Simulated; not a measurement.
# Cs3Cl6Sc, revPBE: a self-consistent calculation at fixed positions

Program: an electronic-structure code (development build), plane waves with its own PAW datasets. The cell is a known structure type with other elements put in, at an estimated volume. It was generated, and needn't be a real material.

## Input

Lengths are in Å, energies in eV and positions fractional. Keys for the starting density, mixing and convergence are left out.

```yaml
crystal:
  lattice:
    - [0.0, 5.404472, 5.404472]
    - [5.404472, 0.0, 5.404472]
    - [5.404472, 5.404472, 0.0]
  atoms:
    - { symbol: Cs, position: [0.25, 0.25, 0.25] }
    - { symbol: Cs, position: [0.75, 0.75, 0.75] }
    - { symbol: Cs, position: [0.5, 0.5, 0.5] }
    - { symbol: Cl, position: [0.2299, 0.7701, 0.7701] }
    - { symbol: Cl, position: [0.7701, 0.2299, 0.7701] }
    - { symbol: Cl, position: [0.7701, 0.2299, 0.2299] }
    - { symbol: Cl, position: [0.2299, 0.7701, 0.2299] }
    - { symbol: Cl, position: [0.7701, 0.7701, 0.2299] }
    - { symbol: Cl, position: [0.2299, 0.2299, 0.7701] }
    - { symbol: Sc, position: [0.0, 0.0, 0.0] }
kpoints:
  mp_grid: { grid: [3, 3, 3], shift: [0.0, 0.0, 0.0] }
magnetization:
  spin_polarized: false
scf:
  occupations: { method: fermi_dirac }
  lower_state_search: "off"
hamiltonian:
  pseudopotentials: { kind: paw }
  xc: revpbe
basis:
  ecutwfc: 420
```

## Result

- Free energy: -25684.3076 eV per cell, -2568.4308 eV per atom (its zero depends on the PAW datasets)
- Energy extrapolated to zero smearing: -25684.3076 eV per cell
- Valence electrons: 80
- k-points at the start of the run: 4
- Spin: not polarised

Electrons near each atom are the smooth valence density's integral over a sphere (radii in Å: Cs 1.40, Cl 1.28, Sc 1.40). The spheres may overlap, only waves up to 11 Å⁻¹ are summed, and the values aren't ionic charges.

| Atom | Electrons |
|---|---|
| Cs 1 | 6.69 |
| Cs 2 | 6.69 |
| Cs 3 | 6.85 |
| Cl 4 | 6.29 |
| Cl 5 | 6.29 |
| Cl 6 | 6.29 |
| Cl 7 | 6.29 |
| Cl 8 | 6.29 |
| Cl 9 | 6.29 |
| Sc 10 | 9.59 |

Long-wave Fourier components of the smooth valence density, as its integral over the cell times exp(-iG·r), in electrons:

| h k l | d, Å | Re | Im |
|---|---|---|---|
| 0 0 1 | 6.240 | 7.05 | 0.00 |
| 0 1 0 | 6.240 | 7.05 | 0.00 |
| 1 0 0 | 6.240 | 7.05 | 0.00 |
| 1 1 1 | 6.240 | 7.05 | 0.00 |
| 0 1 1 | 5.404 | 14.7 | 0.00 |
| 1 0 1 | 5.404 | 14.7 | 0.00 |
| 1 1 0 | 5.404 | 14.7 | 0.00 |
| 0 1 -1 | 3.821 | 11.9 | 0.00 |
| 1 0 -1 | 3.821 | 11.9 | 0.00 |
| 1 1 2 | 3.821 | 11.9 | 0.00 |
| 1 2 1 | 3.821 | 11.9 | 0.00 |
| 1 -1 0 | 3.821 | 11.9 | 0.00 |
| 2 1 1 | 3.821 | 11.9 | 0.00 |
| 0 1 2 | 3.259 | 2.13 | 0.00 |

This state isn't known to be the ground state.
